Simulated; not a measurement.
# Al4O6, PBE: a self-consistent calculation at fixed positions

Program: an electronic-structure code (development build), plane waves with its own PAW datasets. The cell matches entry 1000059 of the Crystallography Open Database, at 0.973 times its volume per atom.

## Input

Lengths are in Å, energies in eV and positions fractional. Keys for the starting density, mixing and convergence are left out.

```yaml
crystal:
  lattice:
    - [4.712901, 0.0, 0.0]
    - [-2.356451, 4.081495, 0.0]
    - [0.0, -2.720993, 4.29163]
  atoms:
    - { symbol: Al, position: [0.352, 0.704, 0.056] }
    - { symbol: Al, position: [0.148, 0.296, 0.444] }
    - { symbol: Al, position: [0.648, 0.296, 0.944] }
    - { symbol: Al, position: [0.852, 0.704, 0.556] }
    - { symbol: O, position: [0.5563, 0.5, 0.75] }
    - { symbol: O, position: [0.25, 0.8063, 0.75] }
    - { symbol: O, position: [0.9437, 0.1937, 0.75] }
    - { symbol: O, position: [0.4437, 0.5, 0.25] }
    - { symbol: O, position: [0.75, 0.1937, 0.25] }
    - { symbol: O, position: [0.0563, 0.8063, 0.25] }
kpoints:
  mp_grid: { grid: [5, 5, 4], shift: [0.0, 0.0, 0.0] }
magnetization:
  spin_polarized: false
scf:
  occupations: { method: fermi_dirac }
  lower_state_search: "off"
hamiltonian:
  pseudopotentials: { kind: paw }
  xc: pbe
basis:
  ecutwfc: 420
```

## Result

- Free energy: -5569.3764 eV per cell, -556.9376 eV per atom (its zero depends on the PAW datasets)
- Energy extrapolated to zero smearing: -5569.3764 eV per cell
- Valence electrons: 48
- k-points at the start of the run: 33
- Spin: not polarised

Electrons near each atom are the smooth valence density's integral over a sphere (radii in Å: Al 1.40, O 0.95). The spheres may overlap, only waves up to 11 Å⁻¹ are summed, and the values aren't ionic charges.

| Atom | Electrons |
|---|---|
| Al 1 | 4.14 |
| Al 2 | 4.14 |
| Al 3 | 4.14 |
| Al 4 | 4.14 |
| O 5 | 5.94 |
| O 6 | 5.94 |
| O 7 | 5.94 |
| O 8 | 5.94 |
| O 9 | 5.94 |
| O 10 | 5.94 |

Long-wave Fourier components of the smooth valence density, as its integral over the cell times exp(-iG·r), in electrons:

| h k l | d, Å | Re | Im |
|---|---|---|---|
| 1 -1 1 | 3.447 | -3.85 | 0.00 |
| 0 1 0 | 3.447 | -3.85 | 0.00 |
| 1 0 -1 | 3.447 | -3.85 | 0.00 |
| 1 0 1 | 2.527 | 1.93 | 0.00 |
| 0 1 -2 | 2.527 | 1.93 | 0.00 |
| 1 -1 -1 | 2.527 | 1.93 | 0.00 |
| 1 1 -1 | 2.357 | -10.6 | 0.00 |
| 2 -1 0 | 2.357 | -10.6 | 0.00 |
| 1 -2 1 | 2.357 | -10.6 | 0.00 |
| 0 0 2 | 2.146 | -20.4 | 0.00 |
| 2 -1 1 | 2.066 | -16.4 | 0.00 |
| 2 -1 -1 | 2.066 | 16.4 | 0.00 |
| 1 1 0 | 2.066 | 16.4 | 0.00 |
| 1 1 -2 | 2.066 | -16.4 | 0.00 |

This state isn't known to be the ground state.
